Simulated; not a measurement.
# F6CrHg, a composed functional +U: a self-consistent calculation at fixed positions

Program: an electronic-structure code (development build), plane waves with its own PAW datasets. The cell is a slab in vacuum. It was generated, and needn't be a real material.

## Input

Lengths are in Å, energies in eV and positions fractional. Keys for the starting density, mixing and convergence are left out.

```yaml
crystal:
  lattice:
    - [5.792989, 0.0, 0.0]
    - [-2.357628, -8.854392, 0.0]
    - [0.0, 0.0, 13.695798]
  atoms:
    - { symbol: F, position: [0.259672, 0.007853, 0.061797] }
    - { symbol: F, position: [0.307375, 0.666847, 0.080284] }
    - { symbol: F, position: [0.294796, 0.344878, 0.078437] }
    - { symbol: F, position: [0.828447, 0.667052, 0.027931] }
    - { symbol: F, position: [0.879267, 0.99574, 0.053839] }
    - { symbol: F, position: [0.78009, 0.300139, 0.010714] }
    - { symbol: Cr, position: [0.044861, 0.850393, 0.067781] }
    - { symbol: Hg, position: [0.653863, 0.128017, 0.148403] }
kpoints:
  mp_grid: { grid: [3, 2, 1], shift: [0.5, 0.5, 0.0] }
magnetization:
  spin_polarized: true
scf:
  occupations: { method: gaussian, width: 0.1122 }
hamiltonian:
  pseudopotentials: { kind: paw }
  xc: { exchange: rpbe, correlation: pbe }
  hubbard:
    projectors: all-electron-ortho-atomic
    sites: [{ species: Cr, l: d, u_eff: 5.03 }]
basis:
  ecutwfc: 420
```

## Result

- Free energy: -22061.3482 eV per cell, -2757.6685 eV per atom (its zero depends on the PAW datasets)
- Energy extrapolated to zero smearing: -22061.3238 eV per cell
- Valence electrons: 76
- k-points at the start of the run: 3
- Spin: collinear
- Total spin moment of the cell: about 2.0 μB

Electrons near each atom are the smooth valence density's integral over a sphere (radii in Å: F 0.96, Cr 1.40, Hg 1.40). The spheres may overlap, only waves up to 11 Å⁻¹ are summed, and the values aren't ionic charges. The spin moments are the program's own, from other spheres that don't overlap.

| Atom | Electrons | Spin moment, μB |
|---|---|---|
| F 1 | 6.80 | -0.03 |
| F 2 | 6.45 | -0.47 |
| F 3 | 6.34 | -0.76 |
| F 4 | 6.61 | -0.14 |
| F 5 | 6.70 | -0.02 |
| F 6 | 6.43 | 0.03 |
| Cr 7 | 14.19 | 2.16 |
| Hg 8 | 18.21 | 0.04 |

Eigenvalues of the Hubbard occupation matrices (spin up; spin down):

- Cr 7 3d: 0.29 0.34 0.95 0.97 0.98; 0.04 0.04 0.10 0.12 0.22

Long-wave Fourier components of the smooth valence density, as its integral over the cell times exp(-iG·r), in electrons:

| h k l | d, Å | Re | Im |
|---|---|---|---|
| 0 0 1 | 13.696 | 63.0 | -34.2 |
| 0 1 0 | 8.854 | 21.0 | -3.48 |
| 0 1 1 | 7.436 | 9.45 | -12.8 |
| 0 1 -1 | 7.436 | 20.5 | 14.5 |
| 0 0 2 | 6.848 | 33.6 | -49.8 |
| 1 0 0 | 5.598 | 6.19 | 8.48 |
| 0 1 2 | 5.417 | -0.99 | -8.94 |
| 0 1 -2 | 5.417 | 5.25 | 26.7 |
| 1 -1 0 | 5.401 | -8.68 | -9.53 |
| 1 0 1 | 5.182 | 13.3 | 7.64 |
| 1 0 -1 | 5.182 | 5.06 | 1.77 |
| 1 -1 1 | 5.024 | -3.69 | -1.35 |
| 1 -1 -1 | 5.024 | -1.87 | -18.8 |
| 0 0 3 | 4.565 | 6.80 | -44.3 |

This state isn't known to be the ground state.
